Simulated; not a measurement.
# La2Mn2O6, r2SCAN: a self-consistent calculation at fixed positions

Program: an electronic-structure code (development build), plane waves with its own PAW datasets. The cell is a known structure type with other elements put in, at an estimated volume. It was generated, and needn't be a real material.

## Input

Lengths are in Å, energies in eV and positions fractional. Keys for the starting density, mixing and convergence are left out.

```yaml
crystal:
  lattice:
    - [3.729715, 0.0, 0.0]
    - [1.864852, 3.230031, 0.0]
    - [0.0, 0.0, 11.665024]
  atoms:
    - { symbol: La, position: [0.0, 0.0, 0.0] }
    - { symbol: La, position: [0.0, 0.0, 0.5] }
    - { symbol: Mn, position: [0.66666, 0.66667, 0.25] }
    - { symbol: Mn, position: [0.33333, 0.33333, 0.75] }
    - { symbol: O, position: [0.0, 0.0, 0.25] }
    - { symbol: O, position: [0.0, 0.0, 0.75] }
    - { symbol: O, position: [0.66666, 0.66667, 0.08707] }
    - { symbol: O, position: [0.33333, 0.33333, 0.58707] }
    - { symbol: O, position: [0.66666, 0.66667, 0.41293] }
    - { symbol: O, position: [0.33333, 0.33334, 0.91293] }
kpoints:
  mp_grid: { grid: [6, 6, 2], shift: [0.0, 0.0, 0.5] }
magnetization:
  spin_polarized: false
scf:
  occupations: { method: fermi_dirac }
  lower_state_search: "off"
hamiltonian:
  pseudopotentials: { kind: paw }
  xc: r2scan
basis:
  ecutwfc: 500
```

## Result

- Free energy: -23755.1794 eV per cell, -2375.5179 eV per atom (its zero depends on the PAW datasets)
- Energy extrapolated to zero smearing: -23754.8807 eV per cell
- Valence electrons: 88
- k-points at the start of the run: 7
- Spin: not polarised

Electrons near each atom are the smooth valence density's integral over a sphere (radii in Å: La 1.40, Mn 1.40, O 0.95). The spheres may overlap, only waves up to 11 Å⁻¹ are summed, and the values aren't ionic charges.

| Atom | Electrons |
|---|---|
| La 1 | 8.34 |
| La 2 | 8.34 |
| Mn 3 | 14.68 |
| Mn 4 | 14.68 |
| O 5 | 5.56 |
| O 6 | 5.56 |
| O 7 | 5.77 |
| O 8 | 5.77 |
| O 9 | 5.77 |
| O 10 | 5.77 |

Long-wave Fourier components of the smooth valence density, as the integral over the cell of the density times exp(-iG·r), in electrons:

| h k l | d, Å | Re | Im |
|---|---|---|---|
| 0 0 2 | 5.832 | -11.2 | 0.00 |
| 0 1 0 | 3.230 | -1.66 | 0.00 |
| 1 0 0 | 3.230 | -1.66 | 0.00 |
| 1 1 0 | 3.230 | -1.66 | 0.00 |
| 0 1 1 | 3.113 | 26.6 | 0.00 |
| 0 1 -1 | 3.113 | -26.6 | 0.00 |
| 1 0 1 | 3.113 | 26.6 | 0.00 |
| 1 0 -1 | 3.113 | -26.6 | 0.00 |
| 1 1 1 | 3.113 | -26.6 | 0.00 |
| 1 1 -1 | 3.113 | 26.6 | 0.00 |
| 0 0 4 | 2.916 | 26.3 | 0.00 |
| 0 1 2 | 2.826 | 4.57 | 0.00 |
| 0 1 -2 | 2.826 | 4.57 | 0.00 |
| 1 0 2 | 2.826 | 4.57 | 0.00 |

This state isn't known to be the ground state. Spin polarisation was switched off, and a magnetic state may lie much lower.
